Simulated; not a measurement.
# P4Cu2Y2, a composed functional: a self-consistent calculation at fixed positions

Program: an electronic-structure code (development build), plane waves with its own PAW datasets. The cell is disordered. It was generated, and needn't be a real material.

## Input

Lengths are in Å, energies in eV and positions fractional. Keys for the starting density, mixing and convergence are left out.

```yaml
crystal:
  lattice:
    - [5.569428, -0.00959, -0.179188]
    - [0.027378, 5.251344, -0.861313]
    - [-0.478093, 0.217979, 4.921479]
  atoms:
    - { symbol: P, position: [0.681865, 0.18159, 0.141342] }
    - { symbol: P, position: [0.287628, 0.845409, 0.365866] }
    - { symbol: Cu, position: [0.538552, 0.160584, 0.656902] }
    - { symbol: Cu, position: [0.002149, 0.932117, 0.961844] }
    - { symbol: "Y", position: [0.460768, 0.684464, 0.875926] }
    - { symbol: "Y", position: [0.847404, 0.63944, 0.427512] }
    - { symbol: P, position: [0.349211, 0.381278, 0.275963] }
    - { symbol: P, position: [0.952425, 0.154054, 0.55889] }
kpoints:
  mp_grid: { grid: [3, 4, 4], shift: [0.5, 0.5, 0.5] }
magnetization:
  spin_polarized: false
scf:
  occupations: { method: fermi_dirac }
  lower_state_search: "off"
hamiltonian:
  pseudopotentials: { kind: paw }
  xc: { exchange: rpbe, correlation: pbe }
basis:
  ecutwfc: 420
```

## Result

- Free energy: -24009.1568 eV per cell, -3001.1446 eV per atom (its zero depends on the PAW datasets)
- Energy extrapolated to zero smearing: -24009.0963 eV per cell
- Valence electrons: 80
- k-points at the start of the run: 24
- Spin: not polarised

Electrons near each atom are the smooth valence density's integral over a sphere (radii in Å: P 1.39, Cu 1.40, Y 1.40). The spheres may overlap, only waves up to 11 Å⁻¹ are summed, and the values aren't ionic charges.

| Atom | Electrons |
|---|---|
| P 1 | 4.74 |
| P 2 | 4.67 |
| Cu 3 | 18.74 |
| Cu 4 | 18.58 |
| Y 5 | 8.97 |
| Y 6 | 9.00 |
| P 7 | 4.59 |
| P 8 | 4.59 |

Long-wave Fourier components of the smooth valence density, as its integral over the cell times exp(-iG·r), in electrons:

| h k l | d, Å | Re | Im |
|---|---|---|---|
| 1 0 0 | 5.526 | -3.81 | 6.66 |
| 0 1 0 | 5.284 | 19.2 | 0.78 |
| 0 0 1 | 4.874 | 1.80 | 13.0 |
| 1 0 -1 | 3.913 | 15.6 | 6.04 |
| 1 -1 0 | 3.832 | 3.91 | -15.6 |
| 0 1 -1 | 3.814 | 3.47 | 1.85 |
| 1 1 0 | 3.807 | 12.3 | 16.7 |
| 1 0 1 | 3.442 | 11.8 | -16.4 |
| 0 1 1 | 3.389 | 16.1 | 23.1 |
| 1 1 -1 | 3.289 | 29.9 | -4.98 |
| 1 -1 -1 | 3.018 | 13.9 | 11.1 |
| 1 -1 1 | 3.007 | 20.5 | 2.05 |
| 1 1 1 | 2.776 | 11.8 | 0.37 |
| 2 0 0 | 2.763 | 27.5 | 1.71 |

This state isn't known to be the ground state.
